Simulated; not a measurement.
# As4, r2SCAN: a self-consistent calculation at fixed positions

Program: an electronic-structure code (development build), plane waves with its own PAW datasets. The cell is a known structure type with other elements put in, then strained and with its atoms displaced. It was generated, and needn't be a real material.

## Input

Lengths are in Å, energies in eV and positions fractional. Keys for the starting density, mixing and convergence are left out.

```yaml
crystal:
  lattice:
    - [4.471679, 3.380967, 0.011577]
    - [4.4188, -3.310412, 0.001436]
    - [-0.122649, -0.014343, -8.947559]
  atoms:
    - { symbol: As, position: [0.558213, 0.925041, 0.014254] }
    - { symbol: As, position: [0.041303, 0.512158, 0.513546] }
    - { symbol: As, position: [0.510075, 0.00135, 0.521103] }
    - { symbol: As, position: [0.993879, 0.515824, 0.994658] }
kpoints:
  mp_grid: { grid: [4, 4, 2], shift: [0.5, 0.5, 0.0] }
magnetization:
  spin_polarized: false
scf:
  occupations: { method: fermi_dirac }
  lower_state_search: "off"
hamiltonian:
  pseudopotentials: { kind: paw }
  xc: r2scan
basis:
  ecutwfc: 500
```

## Result

- Free energy: -19447.8329 eV per cell, -4861.9582 eV per atom (its zero depends on the PAW datasets)
- Energy extrapolated to zero smearing: -19447.7282 eV per cell
- Valence electrons: 60
- k-points at the start of the run: 16
- Spin: not polarised

Electrons near each atom are the smooth valence density's integral over a sphere (radii in Å: As 1.40). The spheres may overlap, only waves up to 11 Å⁻¹ are summed, and the values aren't ionic charges.

| Atom | Electrons |
|---|---|
| As 1 | 13.42 |
| As 2 | 13.37 |
| As 3 | 13.37 |
| As 4 | 13.42 |

Long-wave Fourier components of the smooth valence density, as its integral over the cell times exp(-iG·r), in electrons:

| h k l | d, Å | Re | Im |
|---|---|---|---|
| 0 0 1 | 8.947 | 0.10 | 2.29 |
| 1 0 0 | 5.387 | 0.44 | 2.65 |
| 0 1 0 | 5.306 | -1.32 | 8.04 |
| 1 0 -1 | 4.639 | 0.64 | 6.56 |
| 1 0 1 | 4.591 | 1.74 | 8.18 |
| 0 1 -1 | 4.577 | -1.69 | 6.83 |
| 0 1 1 | 4.550 | -0.90 | 5.22 |
| 0 0 2 | 4.474 | 47.6 | -6.56 |
| 1 1 0 | 4.444 | -47.5 | 4.31 |
| 1 1 -1 | 4.005 | -0.16 | -3.31 |
| 1 1 1 | 3.957 | -1.29 | -6.91 |
| 1 0 -2 | 3.461 | 0.37 | -1.41 |
| 0 1 -2 | 3.431 | -2.36 | 10.0 |
| 1 0 2 | 3.422 | 1.09 | 5.69 |

This state isn't known to be the ground state.
